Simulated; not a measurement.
# ZrF6Cr, LDA +U: a self-consistent calculation at fixed positions

Program: an electronic-structure code (development build), plane waves with its own PAW datasets. The cell is a known structure type with other elements put in, then strained and with its atoms displaced. It was generated, and needn't be a real material.

## Input

Lengths are in Å, energies in eV and positions fractional. Keys for the starting density, mixing and convergence are left out.

```yaml
crystal:
  lattice:
    - [3.503428, 2.089079, 2.23738]
    - [-3.539877, 2.0962, 2.287184]
    - [-0.012058, -4.157269, 2.237375]
  atoms:
    - { symbol: Zr, position: [0.512031, 0.528902, 0.494775] }
    - { symbol: F, position: [0.214039, 0.884107, 0.220334] }
    - { symbol: F, position: [0.226614, 0.242071, 0.890196] }
    - { symbol: F, position: [0.888205, 0.246321, 0.260811] }
    - { symbol: F, position: [0.759225, 0.098491, 0.731139] }
    - { symbol: F, position: [0.097247, 0.739893, 0.751614] }
    - { symbol: F, position: [0.753906, 0.769928, 0.107572] }
    - { symbol: Cr, position: [0.991246, 0.979283, 0.997554] }
kpoints:
  mp_grid: { grid: [4, 4, 4], shift: [0.5, 0.0, 0.0] }
magnetization:
  spin_polarized: true
  magnetic_field: 45.97
scf:
  occupations: { method: methfessel_paxton, width: 0.1535 }
hamiltonian:
  pseudopotentials: { kind: paw }
  xc: lda
  hubbard:
    projectors: all-electron-ortho-atomic
    sites: [{ species: Cr, l: d, u_eff: 4.91 }]
basis:
  ecutwfc: 420
```

## Result

- Free energy: -12156.4505 eV per cell, -1519.5563 eV per atom (its zero depends on the PAW datasets)
- Energy extrapolated to zero smearing: -12156.4499 eV per cell
- Valence electrons: 68
- k-points at the start of the run: 32
- Spin: collinear
- Total spin moment of the cell: about 4.0 μB

Electrons near each atom are the smooth valence density's integral over a sphere (radii in Å: Zr 1.40, F 0.96, Cr 1.40). The spheres may overlap, only waves up to 11 Å⁻¹ are summed, and the values aren't ionic charges. The spin moments are the program's own, from other spheres that don't overlap.

| Atom | Electrons | Spin moment, μB |
|---|---|---|
| Zr 1 | 9.39 | 0.86 |
| F 2 | 7.02 | 0.03 |
| F 3 | 6.76 | 0.01 |
| F 4 | 6.73 | 0.00 |
| F 5 | 6.76 | 0.01 |
| F 6 | 6.81 | 0.01 |
| F 7 | 6.90 | 0.03 |
| Cr 8 | 19.11 | 1.71 |

Eigenvalues of the Hubbard occupation matrices (spin up; spin down):

- Cr 8 3d: 0.29 0.32 0.89 0.90 0.95; 0.14 0.15 0.16 0.25 0.28

Long-wave Fourier components of the smooth valence density, as its integral over the cell times exp(-iG·r), in electrons:

| h k l | d, Å | Re | Im |
|---|---|---|---|
| 0 1 0 | 4.583 | 14.0 | 3.34 |
| 0 0 1 | 4.571 | 13.1 | 0.10 |
| 1 0 0 | 4.523 | 16.1 | 1.94 |
| 0 1 -1 | 3.589 | 14.9 | 1.59 |
| 1 0 -1 | 3.583 | 14.5 | -2.17 |
| 1 -1 0 | 3.521 | 15.1 | 0.96 |
| 1 1 0 | 2.984 | 18.1 | 1.65 |
| 0 1 1 | 2.971 | 18.3 | 1.67 |
| 1 0 1 | 2.941 | 18.2 | -1.58 |
| 1 1 -1 | 2.845 | 10.1 | 3.96 |
| 1 -1 -1 | 2.801 | 12.4 | -1.91 |
| 1 -1 1 | 2.779 | 10.9 | -2.37 |
| 0 2 0 | 2.292 | -4.70 | 0.62 |
| 0 0 2 | 2.285 | -4.07 | -1.51 |

This state isn't known to be the ground state.
